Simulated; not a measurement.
# P3Lu, PBE: a self-consistent calculation at fixed positions

Program: an electronic-structure code (development build), plane waves with its own PAW datasets. The cell is a known structure type with other elements put in, at an estimated volume. It was generated, and needn't be a real material.

## Input

Lengths are in Å, energies in eV and positions fractional. Keys for the starting density, mixing and convergence are left out.

```yaml
crystal:
  lattice:
    - [4.155038, 0.0, 0.0]
    - [0.0, 4.155038, 0.0]
    - [0.0, 0.0, 4.155038]
  atoms:
    - { symbol: P, position: [0.0, 0.5, 0.5] }
    - { symbol: P, position: [0.5, 0.0, 0.5] }
    - { symbol: P, position: [0.5, 0.5, 0.0] }
    - { symbol: Lu, position: [0.0, 0.0, 0.0] }
kpoints:
  mp_grid: { grid: [4, 4, 4], shift: [0.5, 0.5, 0.5] }
magnetization:
  spin_polarized: false
scf:
  occupations: { method: cold, width: 0.0316 }
  lower_state_search: "off"
hamiltonian:
  pseudopotentials: { kind: paw }
  xc: pbe
basis:
  ecutwfc: 420
```

## Result

- Free energy: -17000.5630 eV per cell, -4250.1408 eV per atom (its zero depends on the PAW datasets)
- Energy extrapolated to zero smearing: -17000.5630 eV per cell
- Valence electrons: 40
- k-points at the start of the run: 4
- Spin: not polarised

Electrons near each atom are the smooth valence density's integral over a sphere (radii in Å: P 1.39, Lu 1.40). The spheres may overlap, only waves up to 11 Å⁻¹ are summed, and the values aren't ionic charges.

| Atom | Electrons |
|---|---|
| P 1 | 4.30 |
| P 2 | 4.30 |
| P 3 | 4.30 |
| Lu 4 | 22.88 |

Long-wave Fourier components of the smooth valence density, as its integral over the cell times exp(-iG·r), in electrons:

| h k l | d, Å | Re | Im |
|---|---|---|---|
| 0 0 1 | 4.155 | 17.1 | 0.00 |
| 0 1 0 | 4.155 | 17.1 | 0.00 |
| 1 0 0 | 4.155 | 17.1 | 0.00 |
| 0 1 1 | 2.938 | 15.2 | 0.00 |
| 0 1 -1 | 2.938 | 15.2 | 0.00 |
| 1 0 1 | 2.938 | 15.2 | 0.00 |
| 1 0 -1 | 2.938 | 15.2 | 0.00 |
| 1 1 0 | 2.938 | 15.2 | 0.00 |
| 1 -1 0 | 2.938 | 15.2 | 0.00 |
| 1 1 1 | 2.399 | 17.4 | 0.00 |
| 1 1 -1 | 2.399 | 17.4 | 0.00 |
| 1 -1 1 | 2.399 | 17.4 | 0.00 |
| 1 -1 -1 | 2.399 | 17.4 | 0.00 |
| 0 0 2 | 2.078 | 14.2 | 0.00 |

This state isn't known to be the ground state.
